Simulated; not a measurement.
# Li2Mg2O6, a composed functional: a self-consistent calculation at fixed positions

Program: an electronic-structure code (development build), plane waves with its own PAW datasets. The cell is a known structure type with other elements put in, then strained and with its atoms displaced. It was generated, and needn't be a real material.

## Input

Lengths are in Å, energies in eV and positions fractional. Keys for the starting density, mixing and convergence are left out.

```yaml
crystal:
  lattice:
    - [2.904519, -0.01129, -0.011364]
    - [1.470006, -4.541444, 0.01812]
    - [0.026398, 0.035178, -6.728975]
  atoms:
    - { symbol: Li, position: [0.242156, 0.539407, 0.72425] }
    - { symbol: Li, position: [0.741986, 0.483114, 0.273853] }
    - { symbol: Mg, position: [0.899425, 0.038752, 0.016915] }
    - { symbol: Mg, position: [0.01195, 0.970295, 0.48101] }
    - { symbol: O, position: [0.840077, 0.171218, 0.767002] }
    - { symbol: O, position: [0.054312, 0.845182, 0.235598] }
    - { symbol: O, position: [0.590407, 0.731337, 0.965676] }
    - { symbol: O, position: [0.35463, 0.267416, 0.478261] }
    - { symbol: O, position: [0.373368, 0.264826, 0.037052] }
    - { symbol: O, position: [0.568576, 0.719761, 0.551452] }
kpoints:
  mp_grid: { grid: [6, 4, 3], shift: [0.0, 0.0, 0.0] }
magnetization:
  spin_polarized: false
scf:
  occupations: { method: tetrahedron }
  lower_state_search: "off"
hamiltonian:
  pseudopotentials: { kind: paw }
  xc: { exchange: { rpbe: 0.87, b88: 0.13 }, correlation: pbe }
basis:
  ecutwfc: 420
```

## Result

- Free energy: -7667.9131 eV per cell, -766.7913 eV per atom (its zero depends on the PAW datasets)
- Valence electrons: 62
- k-points at the start of the run: 38
- Spin: not polarised

Electrons near each atom are the smooth valence density's integral over a sphere (radii in Å: Li 1.40, Mg 1.40, O 0.95). The spheres may overlap, only waves up to 11 Å⁻¹ are summed, and the values aren't ionic charges.

| Atom | Electrons |
|---|---|
| Li 1 | 3.46 |
| Li 2 | 2.99 |
| Mg 3 | 12.36 |
| Mg 4 | 11.13 |
| O 5 | 5.45 |
| O 6 | 5.65 |
| O 7 | 5.38 |
| O 8 | 5.49 |
| O 9 | 5.60 |
| O 10 | 5.60 |

Long-wave Fourier components of the smooth valence density, as its integral over the cell times exp(-iG·r), in electrons:

| h k l | d, Å | Re | Im |
|---|---|---|---|
| 0 0 1 | 6.729 | 0.36 | -1.13 |
| 0 1 0 | 4.535 | 14.5 | -0.43 |
| 0 1 -1 | 3.779 | -1.78 | -0.87 |
| 0 1 1 | 3.743 | 4.81 | -5.71 |
| 0 0 2 | 3.364 | 18.5 | -1.50 |
| 1 1 0 | 2.772 | 13.0 | 3.90 |
| 1 0 0 | 2.760 | 5.89 | 3.33 |
| 0 1 -2 | 2.716 | 9.34 | -1.77 |
| 0 1 2 | 2.689 | 11.2 | -0.63 |
| 1 1 1 | 2.567 | 2.51 | 2.08 |
| 1 0 1 | 2.563 | -3.66 | 1.77 |
| 1 1 -1 | 2.559 | -3.01 | 2.79 |
| 1 0 -1 | 2.544 | 2.16 | 9.20 |
| 0 2 0 | 2.268 | -2.25 | -1.39 |

This state isn't known to be the ground state.
